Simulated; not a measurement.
# C2P2Br2H10, PBE: a self-consistent calculation at fixed positions

Program: an electronic-structure code (development build), plane waves with its own PAW datasets. The cell is a slab in vacuum. It was generated, and needn't be a real material.

## Input

Lengths are in Å, energies in eV and positions fractional. Keys for the starting density, mixing and convergence are left out.

```yaml
crystal:
  lattice:
    - [4.825643, 0.0, 0.0]
    - [0.013758, -4.851295, 0.0]
    - [0.0, 0.0, 16.054623]
  atoms:
    - { symbol: C, position: [0.246511, 0.778423, 0.209258] }
    - { symbol: C, position: [0.230246, 0.560397, 0.251564] }
    - { symbol: P, position: [0.271129, 0.696954, 0.115655] }
    - { symbol: P, position: [0.245611, 0.593027, 0.356861] }
    - { symbol: Br, position: [0.71729, 0.083278, 0.373277] }
    - { symbol: Br, position: [0.758248, 0.229472, 0.100563] }
    - { symbol: H, position: [0.430771, 0.925815, 0.22038] }
    - { symbol: H, position: [0.384019, 0.419911, 0.250657] }
    - { symbol: H, position: [0.068102, 0.417268, 0.26547] }
    - { symbol: H, position: [0.071926, 0.92201, 0.226901] }
    - { symbol: H, position: [0.249359, 0.868047, 0.083022] }
    - { symbol: H, position: [0.247128, 0.443835, 0.391246] }
    - { symbol: H, position: [0.43812, 0.575149, 0.10454] }
    - { symbol: H, position: [0.428201, 0.69861, 0.381788] }
    - { symbol: H, position: [0.085315, 0.739223, 0.372669] }
    - { symbol: H, position: [0.041052, 0.585247, 0.095568] }
kpoints:
  mp_grid: { grid: [4, 4, 1], shift: [0.5, 0.0, 0.0] }
magnetization:
  spin_polarized: false
scf:
  occupations: { method: fermi_dirac }
  lower_state_search: "off"
hamiltonian:
  pseudopotentials: { kind: paw }
  xc: pbe
basis:
  ecutwfc: 420
```

## Result

- Free energy: -7717.0918 eV per cell, -482.3182 eV per atom (its zero depends on the PAW datasets)
- Energy extrapolated to zero smearing: -7717.0918 eV per cell
- Valence electrons: 42
- k-points at the start of the run: 8
- Spin: not polarised

Electrons near each atom are the smooth valence density's integral over a sphere (radii in Å: C 1.06, P 1.39, Br 1.40, H 0.66). The spheres may overlap, only waves up to 11 Å⁻¹ are summed, and the values aren't ionic charges.

| Atom | Electrons |
|---|---|
| C 1 | 5.29 |
| C 2 | 5.32 |
| P 3 | 6.96 |
| P 4 | 6.83 |
| Br 5 | 6.09 |
| Br 6 | 6.11 |
| H 7 | 0.78 |
| H 8 | 1.00 |
| H 9 | 0.90 |
| H 10 | 0.81 |
| H 11 | 1.18 |
| H 12 | 1.25 |
| H 13 | 1.14 |
| H 14 | 1.07 |
| H 15 | 1.08 |
| H 16 | 0.87 |

Long-wave Fourier components of the smooth valence density, as the integral over the cell of the density times exp(-iG·r), in electrons:

| h k l | d, Å | Re | Im |
|---|---|---|---|
| 0 0 1 | 16.055 | 2.78 | -31.0 |
| 0 0 2 | 8.027 | -7.83 | -1.74 |
| 0 0 3 | 5.351 | 1.63 | -8.99 |
| 0 1 0 | 4.851 | -2.97 | 4.23 |
| 1 0 0 | 4.826 | -0.50 | -7.26 |
| 0 1 1 | 4.644 | 3.56 | 2.99 |
| 0 1 -1 | 4.644 | -5.49 | -2.89 |
| 1 0 1 | 4.621 | -7.09 | -0.36 |
| 1 0 -1 | 4.621 | 8.32 | -0.76 |
| 0 1 2 | 4.152 | 3.48 | -3.73 |
| 0 1 -2 | 4.152 | 1.86 | -5.42 |
| 1 0 2 | 4.136 | -1.88 | 7.40 |
| 1 0 -2 | 4.136 | 0.88 | 8.63 |
| 0 0 4 | 4.014 | -10.0 | -2.68 |

This state isn't known to be the ground state.
